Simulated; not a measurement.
# Tm2Sb2, r2SCAN: a self-consistent calculation at fixed positions

Program: an electronic-structure code (development build), plane waves with its own PAW datasets. The cell matches entry 9008752 of the Crystallography Open Database, at 1.033 times its volume per atom.

## Input

Lengths are in Å, energies in eV and positions fractional. Keys for the starting density, mixing and convergence are left out.

```yaml
crystal:
  lattice:
    - [3.07441963, 6.14883927, 3.07441963]
    - [3.07441963, 0.0, 3.07441963]
    - [-3.07441963, 0.0, 3.07441963]
  atoms:
    - { symbol: Tm, position: [0.0, 0.0, 0.0], spin: 2.0 }
    - { symbol: Tm, position: [0.5, 0.0, 0.5], spin: 2.0 }
    - { symbol: Sb, position: [0.0, 0.5, 0.5] }
    - { symbol: Sb, position: [0.5, 0.5, 0.0] }
kpoints:
  mp_grid: { grid: [3, 5, 4], shift: [0.0, 0.0, 0.5] }
magnetization:
  spin_polarized: true
scf:
  occupations: { method: fermi_dirac, width: 0.0904 }
hamiltonian:
  pseudopotentials: { kind: paw }
  xc: r2scan
basis:
  ecutwfc: 500
```

## Result

- Free energy: -38848.9079 eV per cell, -9712.2270 eV per atom (its zero depends on the PAW datasets)
- Energy extrapolated to zero smearing: -38848.8489 eV per cell
- Valence electrons: 76
- k-points at the start of the run: 30 (the crystal's symmetry wasn't imposed)
- Spin: collinear
- Total spin moment of the cell: about 3.4 μB

Electrons near each atom are the smooth valence density's integral over a sphere (radii in Å: Tm 1.40, Sb 1.40). The spheres may overlap, only waves up to 11 Å⁻¹ are summed, and the values aren't ionic charges. The spin moments are the program's own, from other spheres that don't overlap.

| Atom | Electrons | Spin moment, μB |
|---|---|---|
| Tm 1 | 20.67 | 1.71 |
| Tm 2 | 20.67 | 1.72 |
| Sb 3 | 13.27 | -0.01 |
| Sb 4 | 13.27 | -0.01 |

Long-wave Fourier components of the smooth valence density, as its integral over the cell times exp(-iG·r), in electrons:

| h k l | d, Å | Re | Im |
|---|---|---|---|
| 1 0 -1 | 3.550 | 13.8 | 0.00 |
| 2 1 0 | 3.550 | 13.7 | 0.00 |
| 0 1 0 | 3.550 | 13.7 | 0.00 |
| 1 0 1 | 3.550 | 13.8 | 0.00 |
| 2 0 0 | 3.074 | 49.9 | 0.00 |
| 1 1 1 | 3.074 | 49.9 | 0.00 |
| 1 1 -1 | 3.074 | 49.9 | 0.00 |
| 1 -1 -1 | 2.174 | 37.8 | 0.00 |
| 3 1 1 | 2.174 | 37.8 | 0.00 |
| 3 1 -1 | 2.174 | 37.8 | 0.00 |
| 1 -1 1 | 2.174 | 37.8 | 0.00 |
| 0 0 2 | 2.174 | 37.8 | 0.00 |
| 2 2 0 | 2.174 | 37.8 | 0.00 |
| 2 -1 0 | 1.854 | 10.9 | 0.00 |

This state isn't known to be the ground state. An open f shell has many self-consistent states, and a run often ends in a higher one.
